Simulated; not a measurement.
# H2Te6, a composed functional: a self-consistent calculation at fixed positions

Program: an electronic-structure code (development build), plane waves with its own PAW datasets. The cell is a known structure type with other elements put in, then strained and with its atoms displaced. It was generated, and needn't be a real material.

## Input

Lengths are in Å, energies in eV and positions fractional. Keys for the starting density, mixing and convergence are left out.

```yaml
crystal:
  lattice:
    - [3.25993, 5.650108, 0.002693]
    - [-3.271871, 5.657002, -0.008642]
    - [0.010381, -0.003146, 5.987938]
  atoms:
    - { symbol: H, position: [0.97083, 0.013205, 0.979976] }
    - { symbol: H, position: [0.025318, 0.001148, 0.520833] }
    - { symbol: Te, position: [0.310178, 0.682001, 0.249559] }
    - { symbol: Te, position: [0.34496, 0.993043, 0.765719] }
    - { symbol: Te, position: [0.003973, 0.31835, 0.243474] }
    - { symbol: Te, position: [0.679137, 0.305732, 0.743107] }
    - { symbol: Te, position: [0.692069, 0.982865, 0.256112] }
    - { symbol: Te, position: [0.999733, 0.677324, 0.737433] }
kpoints:
  mp_grid: { grid: [3, 3, 3], shift: [0.5, 0.0, 0.5] }
magnetization:
  spin_polarized: false
scf:
  occupations: { method: gaussian, width: 0.0224 }
  lower_state_search: "off"
hamiltonian:
  pseudopotentials: { kind: paw }
  xc: { exchange: { b88: 0.34, slater: 0.66 }, correlation: vwn5 }
basis:
  ecutwfc: 420
```

## Result

- Free energy: -41467.5555 eV per cell, -5183.4444 eV per atom (its zero depends on the PAW datasets)
- Energy extrapolated to zero smearing: -41467.5541 eV per cell
- Valence electrons: 98
- k-points at the start of the run: 14
- Spin: not polarised

Electrons near each atom are the smooth valence density's integral over a sphere (radii in Å: H 0.66, Te 1.40). The spheres may overlap, only waves up to 11 Å⁻¹ are summed, and the values aren't ionic charges.

| Atom | Electrons |
|---|---|
| H 1 | 0.48 |
| H 2 | 0.48 |
| Te 3 | 13.82 |
| Te 4 | 13.82 |
| Te 5 | 13.83 |
| Te 6 | 13.83 |
| Te 7 | 13.82 |
| Te 8 | 13.83 |

Long-wave Fourier components of the smooth valence density, as its integral over the cell times exp(-iG·r), in electrons:

| h k l | d, Å | Re | Im |
|---|---|---|---|
| 0 0 1 | 5.988 | -0.25 | 0.11 |
| 0 1 0 | 5.661 | 6.75 | 1.39 |
| 1 1 0 | 5.654 | 3.42 | 2.36 |
| 1 0 0 | 5.651 | 5.45 | 0.78 |
| 0 1 -1 | 4.121 | -0.20 | -1.60 |
| 1 0 1 | 4.115 | -1.90 | -4.53 |
| 1 1 -1 | 4.113 | 0.49 | -1.80 |
| 1 1 1 | 4.109 | -1.83 | -3.15 |
| 0 1 1 | 4.106 | 2.35 | -0.03 |
| 1 0 -1 | 4.105 | 0.44 | 1.32 |
| 1 2 0 | 3.268 | -28.5 | -1.44 |
| 1 -1 0 | 3.266 | -29.4 | 2.01 |
| 2 1 0 | 3.261 | -26.9 | 0.91 |
| 0 0 2 | 2.994 | -54.2 | -0.55 |

This state isn't known to be the ground state.
